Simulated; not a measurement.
# La2Ru4Si4, PBE: a self-consistent calculation at fixed positions

Program: an electronic-structure code (development build), plane waves with its own PAW datasets. The cell is disordered. It was generated, and needn't be a real material.

## Input

Lengths are in Å, energies in eV and positions fractional. Keys for the starting density, mixing and convergence are left out.

```yaml
crystal:
  lattice:
    - [5.476763, 0.625922, 0.371144]
    - [0.254236, 5.957929, 0.758425]
    - [0.520189, 0.576995, 5.893121]
  atoms:
    - { symbol: La, position: [0.249058, 0.001251, 0.098177] }
    - { symbol: La, position: [0.856443, 0.505174, 0.451968] }
    - { symbol: Ru, position: [0.447306, 0.353029, 0.274149] }
    - { symbol: Ru, position: [0.307897, 0.473833, 0.681452] }
    - { symbol: Ru, position: [0.145746, 0.036083, 0.605406] }
    - { symbol: Ru, position: [0.933568, 0.72548, 0.93763] }
    - { symbol: Si, position: [0.529048, 0.633642, 0.913812] }
    - { symbol: Si, position: [0.863012, 0.336002, 0.932977] }
    - { symbol: Si, position: [0.743082, 0.982538, 0.299256] }
    - { symbol: Si, position: [0.674868, 0.081223, 0.776827] }
kpoints:
  mp_grid: { grid: [4, 3, 3], shift: [0.5, 0.0, 0.5] }
magnetization:
  spin_polarized: false
scf:
  occupations: { method: fermi_dirac }
  lower_state_search: "off"
hamiltonian:
  pseudopotentials: { kind: paw }
  xc: pbe
basis:
  ecutwfc: 420
```

## Result

- Free energy: -38556.7566 eV per cell, -3855.6757 eV per atom (its zero depends on the PAW datasets)
- Energy extrapolated to zero smearing: -38556.5963 eV per cell
- Valence electrons: 102
- k-points at the start of the run: 18
- Spin: not polarised

Electrons near each atom are the smooth valence density's integral over a sphere (radii in Å: La 1.40, Ru 1.40, Si 1.40). The spheres may overlap, only waves up to 11 Å⁻¹ are summed, and the values aren't ionic charges.

| Atom | Electrons |
|---|---|
| La 1 | 8.49 |
| La 2 | 8.42 |
| Ru 3 | 15.14 |
| Ru 4 | 15.05 |
| Ru 5 | 14.95 |
| Ru 6 | 15.29 |
| Si 7 | 3.72 |
| Si 8 | 3.69 |
| Si 9 | 3.26 |
| Si 10 | 3.42 |

Long-wave Fourier components of the smooth valence density, as its integral over the cell times exp(-iG·r), in electrons:

| h k l | d, Å | Re | Im |
|---|---|---|---|
| 0 1 0 | 5.807 | -8.71 | -3.97 |
| 0 0 1 | 5.740 | -2.47 | 8.29 |
| 1 0 0 | 5.403 | 5.65 | -16.4 |
| 0 1 1 | 4.575 | -5.68 | 15.0 |
| 1 1 0 | 4.242 | 2.15 | 11.9 |
| 1 0 1 | 4.224 | 11.3 | 23.0 |
| 1 1 1 | 3.918 | -6.06 | 8.64 |
| 0 1 -1 | 3.721 | 12.1 | 13.9 |
| 1 -1 0 | 3.720 | 22.2 | -20.7 |
| 1 0 -1 | 3.697 | -3.66 | -4.12 |
| 1 -1 -1 | 3.179 | 4.45 | -8.23 |
| 1 -1 1 | 3.068 | -14.0 | -4.53 |
| 1 1 -1 | 3.061 | -6.46 | 6.26 |
| 0 2 0 | 2.904 | 14.2 | 4.05 |

This state isn't known to be the ground state.
